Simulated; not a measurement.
# Au3RbSe2, CAM-B3LYP: a self-consistent calculation at fixed positions

Program: an electronic-structure code (development build), plane waves with its own PAW datasets. The cell is strained, with displaced atoms. It was generated, and needn't be a real material.

## Input

Lengths are in Å, energies in eV and positions fractional. Keys for the starting density, mixing and convergence are left out.

```yaml
crystal:
  lattice:
    - [6.327129, -0.01362, 0.160556]
    - [-3.17536, 5.360256, -0.153822]
    - [0.137229, -0.072583, 5.316045]
  atoms:
    - { symbol: Au, position: [0.501926, 0.003043, 0.993405] }
    - { symbol: Au, position: [0.013101, 0.505137, 0.990975] }
    - { symbol: Au, position: [0.496152, 0.502073, 0.986038] }
    - { symbol: Rb, position: [0.988135, 0.01238, 0.483888] }
    - { symbol: Se, position: [0.673066, 0.329771, 0.358839] }
    - { symbol: Se, position: [0.351878, 0.67892, 0.664422] }
kpoints:
  mp_grid: { grid: [2, 2, 3], shift: [0, 0, 0] }
magnetization:
  spin_polarized: false
scf:
  occupations: { method: fermi_dirac }
hamiltonian:
  pseudopotentials: { kind: paw }
  xc: cam_b3lyp
basis:
  ecutwfc: 420
```

## Result

The hybrid ran on the mesh above. Its free energy and density were then corrected to a 4×4×4 mesh, by adding the change that a BLYP run showed between the two meshes.

- Free energy: -53792.8622 eV per cell, -8965.4770 eV per atom (its zero depends on the PAW datasets)
- Valence electrons: 98
- k-points at the start of the run: 8
- Spin: not polarised

Electrons near each atom are the smooth valence density's integral over a sphere (radii in Å: Au 1.40, Rb 1.40, Se 1.40). The spheres may overlap, only waves up to 11 Å⁻¹ are summed, and the values aren't ionic charges.

| Atom | Electrons |
|---|---|
| Au 1 | 17.85 |
| Au 2 | 17.80 |
| Au 3 | 17.73 |
| Rb 4 | 7.43 |
| Se 5 | 14.95 |
| Se 6 | 15.15 |

Long-wave Fourier components of the smooth valence density, as the integral over the cell of the density times exp(-iG·r), in electrons:

| h k l | d, Å | Re | Im |
|---|---|---|---|
| 1 -1 0 | 5.451 | -23.9 | 3.04 |
| 1 0 0 | 5.435 | -24.5 | 0.18 |
| 0 1 0 | 5.352 | -22.3 | 0.22 |
| 0 0 1 | 5.309 | 25.6 | 3.45 |
| 1 -1 1 | 3.918 | -29.8 | 0.94 |
| 1 0 1 | 3.856 | 5.38 | -7.07 |
| 0 1 -1 | 3.822 | 5.46 | 3.89 |
| 1 0 -1 | 3.742 | -28.6 | -0.14 |
| 0 1 1 | 3.719 | -30.3 | 0.00 |
| 1 -1 -1 | 3.698 | 5.55 | 1.52 |
| 2 -1 0 | 3.160 | 14.3 | -1.10 |
| 1 -2 0 | 3.111 | 14.2 | -0.69 |
| 1 1 0 | 3.103 | 14.2 | -0.45 |
| 2 -1 1 | 2.779 | -25.5 | 0.65 |

This state isn't known to be the ground state.
